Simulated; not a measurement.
# Cd2Se2, a composed functional: a self-consistent calculation at fixed positions

Program: an electronic-structure code (development build), plane waves with its own PAW datasets. The cell is a known structure type with other elements put in, at an estimated volume. It was generated, and needn't be a real material.

## Input

Lengths are in Å, energies in eV and positions fractional. Keys for the starting density, mixing and convergence are left out.

```yaml
crystal:
  lattice:
    - [2.174023, 3.765516, 0.0]
    - [-2.174023, 3.765516, 0.0]
    - [0.0, 0.0, 7.133853]
  atoms:
    - { symbol: Cd, position: [0.33333, 0.33334, 0.0] }
    - { symbol: Cd, position: [0.66666, 0.66667, 0.5] }
    - { symbol: Se, position: [0.33333, 0.33334, 0.385] }
    - { symbol: Se, position: [0.66666, 0.66667, 0.885] }
kpoints:
  mp_grid: { grid: [5, 5, 3], shift: [0.0, 0.0, 0.0] }
magnetization:
  spin_polarized: false
scf:
  occupations: { method: tetrahedron }
  lower_state_search: "off"
hamiltonian:
  pseudopotentials: { kind: paw }
  xc: { exchange: b88, correlation: lyp }
basis:
  ecutwfc: 420
```

## Result

- Free energy: -27503.1326 eV per cell, -6875.7832 eV per atom (its zero depends on the PAW datasets)
- Valence electrons: 72
- k-points at the start of the run: 10
- Spin: not polarised

Electrons near each atom are the smooth valence density's integral over a sphere (radii in Å: Cd 1.40, Se 1.40). The spheres may overlap, only waves up to 11 Å⁻¹ are summed, and the values aren't ionic charges.

| Atom | Electrons |
|---|---|
| Cd 1 | 18.70 |
| Cd 2 | 18.70 |
| Se 3 | 15.10 |
| Se 4 | 15.10 |

Long-wave Fourier components of the smooth valence density, as its integral over the cell times exp(-iG·r), in electrons:

| h k l | d, Å | Re | Im |
|---|---|---|---|
| 0 1 0 | 3.765 | -27.7 | 0.00 |
| 1 0 0 | 3.765 | -27.7 | 0.00 |
| 1 1 0 | 3.765 | -27.7 | 0.00 |
| 0 0 2 | 3.567 | 32.8 | 24.0 |
| 0 1 1 | 3.330 | -13.3 | -9.70 |
| 0 1 -1 | 3.330 | 13.3 | -9.70 |
| 1 0 1 | 3.330 | -13.3 | -9.70 |
| 1 0 -1 | 3.330 | 13.3 | -9.70 |
| 1 1 1 | 3.330 | 13.3 | 9.70 |
| 1 1 -1 | 3.330 | -13.3 | 9.70 |
| 0 1 2 | 2.590 | -13.3 | -9.73 |
| 0 1 -2 | 2.590 | -13.3 | 9.73 |
| 1 0 2 | 2.590 | -13.3 | -9.73 |
| 1 0 -2 | 2.590 | -13.3 | 9.73 |

This state isn't known to be the ground state.
